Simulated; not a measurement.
# Pt2Si2Tm, PBE: a self-consistent calculation at fixed positions

Program: an electronic-structure code (development build), plane waves with its own PAW datasets. The cell matches entry 1538202 of the Crystallography Open Database, at 0.982 times its volume per atom.

## Input

Lengths are in Å, energies in eV and positions fractional. Keys for the starting density, mixing and convergence are left out.

```yaml
crystal:
  lattice:
    - [0.0, 4.09524, 0.0]
    - [4.09524, 0.0, 0.0]
    - [2.04762, 2.04762, -4.900519]
  atoms:
    - { symbol: Pt, position: [0.75, 0.25, 0.5] }
    - { symbol: Pt, position: [0.25, 0.75, 0.5] }
    - { symbol: Si, position: [0.37, 0.37, 0.26] }
    - { symbol: Si, position: [0.63, 0.63, 0.74] }
    - { symbol: Tm, position: [0.0, 0.0, 0.0] }
kpoints:
  mp_grid: { grid: [5, 5, 4], shift: [0.5, 0.5, 0.0] }
magnetization:
  spin_polarized: false
scf:
  occupations: { method: fermi_dirac }
  lower_state_search: "off"
hamiltonian:
  pseudopotentials: { kind: paw }
  xc: pbe
basis:
  ecutwfc: 420
```

## Result

- Free energy: -39233.3969 eV per cell, -7846.6794 eV per atom (its zero depends on the PAW datasets)
- Energy extrapolated to zero smearing: -39233.1816 eV per cell
- Valence electrons: 67
- k-points at the start of the run: 33
- Spin: not polarised

Electrons near each atom are the smooth valence density's integral over a sphere (radii in Å: Pt 1.40, Si 1.40, Tm 1.40). The spheres may overlap, only waves up to 11 Å⁻¹ are summed, and the values aren't ionic charges.

| Atom | Electrons |
|---|---|
| Pt 1 | 17.45 |
| Pt 2 | 17.45 |
| Si 3 | 4.10 |
| Si 4 | 4.10 |
| Tm 5 | 20.89 |

Long-wave Fourier components of the smooth valence density, as its integral over the cell times exp(-iG·r), in electrons:

| h k l | d, Å | Re | Im |
|---|---|---|---|
| 0 0 1 | 4.901 | -10.3 | 0.00 |
| 0 1 0 | 3.779 | 15.2 | 0.00 |
| 0 1 1 | 3.779 | 15.2 | 0.00 |
| 1 0 0 | 3.779 | 15.2 | 0.00 |
| 1 0 1 | 3.779 | 15.2 | 0.00 |
| 1 1 1 | 2.896 | -3.68 | 0.00 |
| 1 -1 0 | 2.896 | -3.68 | 0.00 |
| 0 1 2 | 2.554 | 15.2 | 0.00 |
| 0 1 -1 | 2.554 | 15.2 | 0.00 |
| 1 0 2 | 2.554 | 15.2 | 0.00 |
| 1 0 -1 | 2.554 | 15.2 | 0.00 |
| 1 1 0 | 2.493 | 31.6 | 0.00 |
| 1 1 2 | 2.493 | 31.6 | 0.00 |
| 1 -1 1 | 2.493 | 31.6 | 0.00 |

This state isn't known to be the ground state.
